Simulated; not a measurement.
# Yb4Mg2S8, PBE: a self-consistent calculation at fixed positions

Program: an electronic-structure code (development build), plane waves with its own PAW datasets. The cell is strained, with displaced atoms. It was generated, and needn't be a real material.

## Input

Lengths are in Å, energies in eV and positions fractional. Keys for the starting density, mixing and convergence are left out.

```yaml
crystal:
  lattice:
    - [0.006085, 5.669438, 5.671453]
    - [5.656024, -0.008405, 5.685943]
    - [5.649305, 5.677209, -0.001686]
  atoms:
    - { symbol: Yb, position: [0.612135, 0.61033, 0.666246] }
    - { symbol: Yb, position: [0.103246, 0.618072, 0.638232] }
    - { symbol: Yb, position: [0.626171, 0.613283, 0.128713] }
    - { symbol: Yb, position: [0.638551, 0.117415, 0.619108] }
    - { symbol: Mg, position: [0.015174, 0.983735, 0.008268] }
    - { symbol: Mg, position: [0.241639, 0.245536, 0.265014] }
    - { symbol: S, position: [0.392708, 0.352178, 0.395698] }
    - { symbol: S, position: [0.41293, 0.868281, 0.870982] }
    - { symbol: S, position: [0.375703, 0.337765, 0.903581] }
    - { symbol: S, position: [0.872522, 0.392187, 0.873176] }
    - { symbol: S, position: [0.866439, 0.376679, 0.382105] }
    - { symbol: S, position: [0.901687, 0.878574, 0.847751] }
    - { symbol: S, position: [0.391232, 0.850988, 0.380095] }
    - { symbol: S, position: [0.85504, 0.890013, 0.326228] }
kpoints:
  mp_grid: { grid: [3, 3, 3], shift: [0.5, 0.5, 0.5] }
magnetization:
  spin_polarized: false
scf:
  occupations: { method: fermi_dirac }
  lower_state_search: "off"
hamiltonian:
  pseudopotentials: { kind: paw }
  xc: pbe
basis:
  ecutwfc: 420
```

## Result

- Free energy: -66264.5981 eV per cell, -4733.1856 eV per atom (its zero depends on the PAW datasets)
- Energy extrapolated to zero smearing: -66264.1829 eV per cell
- Valence electrons: 164
- k-points at the start of the run: 14
- Spin: not polarised

Electrons near each atom are the smooth valence density's integral over a sphere (radii in Å: Yb 1.40, Mg 1.40, S 1.32). The spheres may overlap, only waves up to 11 Å⁻¹ are summed, and the values aren't ionic charges.

| Atom | Electrons |
|---|---|
| Yb 1 | 21.92 |
| Yb 2 | 21.91 |
| Yb 3 | 21.93 |
| Yb 4 | 21.93 |
| Mg 5 | 9.16 |
| Mg 6 | 8.98 |
| S 7 | 5.33 |
| S 8 | 5.41 |
| S 9 | 5.29 |
| S 10 | 5.41 |
| S 11 | 5.32 |
| S 12 | 5.31 |
| S 13 | 5.26 |
| S 14 | 5.33 |

Long-wave Fourier components of the smooth valence density, as its integral over the cell times exp(-iG·r), in electrons:

| h k l | d, Å | Re | Im |
|---|---|---|---|
| 0 1 0 | 6.557 | -23.0 | 19.4 |
| 0 0 1 | 6.547 | -17.3 | 24.7 |
| 1 1 1 | 6.544 | -18.6 | -25.3 |
| 1 0 0 | 6.535 | -20.7 | 24.9 |
| 1 1 0 | 5.679 | 0.58 | -0.69 |
| 1 0 1 | 5.678 | -3.45 | -0.15 |
| 0 1 1 | 5.650 | -6.58 | 1.29 |
| 0 1 -1 | 4.021 | 14.8 | 9.31 |
| 1 2 1 | 4.010 | 15.2 | 6.00 |
| 2 1 1 | 4.010 | 16.0 | -1.70 |
| 1 -1 0 | 4.005 | 15.6 | -2.65 |
| 1 1 2 | 4.005 | 17.5 | 2.69 |
| 1 0 -1 | 4.001 | 14.8 | -0.36 |
| 1 2 0 | 3.428 | 31.3 | 38.1 |

This state isn't known to be the ground state.
